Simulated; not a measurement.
# NiF6Pt, r2SCAN: a self-consistent calculation at fixed positions

Program: an electronic-structure code (development build), plane waves with its own PAW datasets. The cell is a crystal's, with a point defect. It was generated, and needn't be a real material.

## Input

Lengths are in Å, energies in eV and positions fractional. Keys for the starting density, mixing and convergence are left out.

```yaml
crystal:
  lattice:
    - [4.960558, 0.039198, -0.037095]
    - [-2.446332, 4.30526, 0.120076]
    - [-2.503275, 1.530457, 4.629346]
  atoms:
    - { symbol: Ni, position: [0.440297, 0.411496, 0.542028] }
    - { symbol: F, position: [0.221016, 0.142924, 0.750207] }
    - { symbol: F, position: [0.858623, 0.384781, 0.828726] }
    - { symbol: F, position: [0.618501, 0.74766, 0.777576] }
    - { symbol: Pt, position: [0.714637, 0.876505, 0.247972] }
    - { symbol: F, position: [0.114512, 0.643102, 0.245035] }
    - { symbol: F, position: [0.368713, 0.168375, 0.250248] }
    - { symbol: F, position: [0.978802, 0.01678, 0.988851] }
kpoints:
  mp_grid: { grid: [4, 5, 4], shift: [0.0, 0.0, 0.0] }
magnetization:
  spin_polarized: false
scf:
  occupations: { method: tetrahedron }
  lower_state_search: "off"
hamiltonian:
  pseudopotentials: { kind: paw }
  xc: r2scan
basis:
  ecutwfc: 500
```

## Result

- Free energy: -23223.8107 eV per cell, -2902.9763 eV per atom (its zero depends on the PAW datasets)
- Valence electrons: 78
- k-points at the start of the run: 42
- Spin: not polarised

Electrons near each atom are the smooth valence density's integral over a sphere (radii in Å: Ni 1.38, F 0.96, Pt 1.40). The spheres may overlap, only waves up to 11 Å⁻¹ are summed, and the values aren't ionic charges.

| Atom | Electrons |
|---|---|
| Ni 1 | 18.76 |
| F 2 | 6.83 |
| F 3 | 6.62 |
| F 4 | 6.54 |
| Pt 5 | 16.50 |
| F 6 | 6.60 |
| F 7 | 6.57 |
| F 8 | 6.57 |

Long-wave Fourier components of the smooth valence density, as its integral over the cell times exp(-iG·r), in electrons:

| h k l | d, Å | Re | Im |
|---|---|---|---|
| 0 0 1 | 4.573 | -4.35 | -4.11 |
| 1 0 0 | 4.143 | -10.1 | 2.68 |
| 1 -1 -1 | 4.122 | -15.1 | -1.19 |
| 0 1 0 | 4.066 | 0.81 | -2.40 |
| 0 1 1 | 3.736 | 28.1 | -5.10 |
| 1 0 -1 | 3.646 | 16.7 | 9.38 |
| 1 -1 0 | 3.568 | 25.5 | 3.08 |
| 1 -1 -2 | 2.724 | 10.5 | 4.42 |
| 1 0 1 | 2.702 | 18.9 | 6.77 |
| 0 1 -1 | 2.626 | 3.34 | 14.0 |
| 1 1 0 | 2.509 | -6.18 | 8.51 |
| 2 -1 -1 | 2.480 | -2.80 | -3.90 |
| 1 -2 -1 | 2.474 | 9.06 | -1.57 |
| 0 1 2 | 2.367 | -12.2 | -7.53 |

This state isn't known to be the ground state.
